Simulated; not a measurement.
# LuCs, r2SCAN: a self-consistent calculation at fixed positions

Program: an electronic-structure code (development build), plane waves with its own PAW datasets. The system is an isolated atom, molecule or cluster in a periodic box.

## Input

Lengths are in Å, energies in eV and positions fractional. Keys for the starting density, mixing and convergence are left out.

```yaml
crystal:
  lattice:
    - [14.002931, 0.0, 0.0]
    - [0.0, 14.002931, 0.0]
    - [0.0, 0.0, 14.002931]
  atoms:
    - { symbol: Lu, position: [0.5, 0.5, 0.354103645], spin: 1.0 }
    - { symbol: Cs, position: [0.5, 0.5, 0.645896355] }
kpoints:
  mp_grid: { grid: [1, 1, 1], shift: [0.0, 0.0, 0.0] }
magnetization:
  spin_polarized: true
scf:
  occupations: { method: gaussian, width: 0.0324 }
hamiltonian:
  pseudopotentials: { kind: paw }
  xc: r2scan
basis:
  ecutwfc: 500
total_charge: 1
```

## Result

- Free energy: -20422.9081 eV per cell, -10211.4541 eV per atom (its zero depends on the PAW datasets)
- Energy extrapolated to zero smearing: -20422.9081 eV per cell
- Valence electrons: 33
- k-points at the start of the run: 1 (the crystal's symmetry wasn't imposed)
- Spin: collinear
- Total spin moment of the cell: about 1.0 μB

Electrons near each atom are the smooth valence density's integral over a sphere (radii in Å: Lu 1.40, Cs 1.40). The spheres may overlap, only waves up to 11 Å⁻¹ are summed, and the values aren't ionic charges. The spin moments are the program's own, from other spheres that don't overlap.

| Atom | Electrons | Spin moment, μB |
|---|---|---|
| Lu 1 | 22.69 | 0.70 |
| Cs 2 | 6.66 | 0.03 |

Long-wave Fourier components of the smooth valence density, as its integral over the cell times exp(-iG·r), in electrons:

| h k l | d, Å | Re | Im |
|---|---|---|---|
| 0 0 1 | 14.003 | -19.7 | -13.0 |
| 0 1 0 | 14.003 | -32.0 | 0.00 |
| 1 0 0 | 14.003 | -32.1 | 0.00 |
| 0 1 1 | 9.902 | 19.1 | 12.8 |
| 0 1 -1 | 9.902 | 19.1 | -12.8 |
| 1 0 1 | 9.902 | 19.2 | 12.8 |
| 1 0 -1 | 9.902 | 19.2 | -12.8 |
| 1 1 0 | 9.902 | 31.2 | 0.00 |
| 1 -1 0 | 9.902 | 31.2 | 0.00 |
| 1 1 1 | 8.085 | -18.6 | -12.7 |
| 1 1 -1 | 8.085 | -18.6 | 12.7 |
| 1 -1 1 | 8.085 | -18.6 | -12.7 |
| 1 -1 -1 | 8.085 | -18.6 | 12.7 |
| 0 0 2 | 7.002 | -7.25 | 15.4 |

This state isn't known to be the ground state.
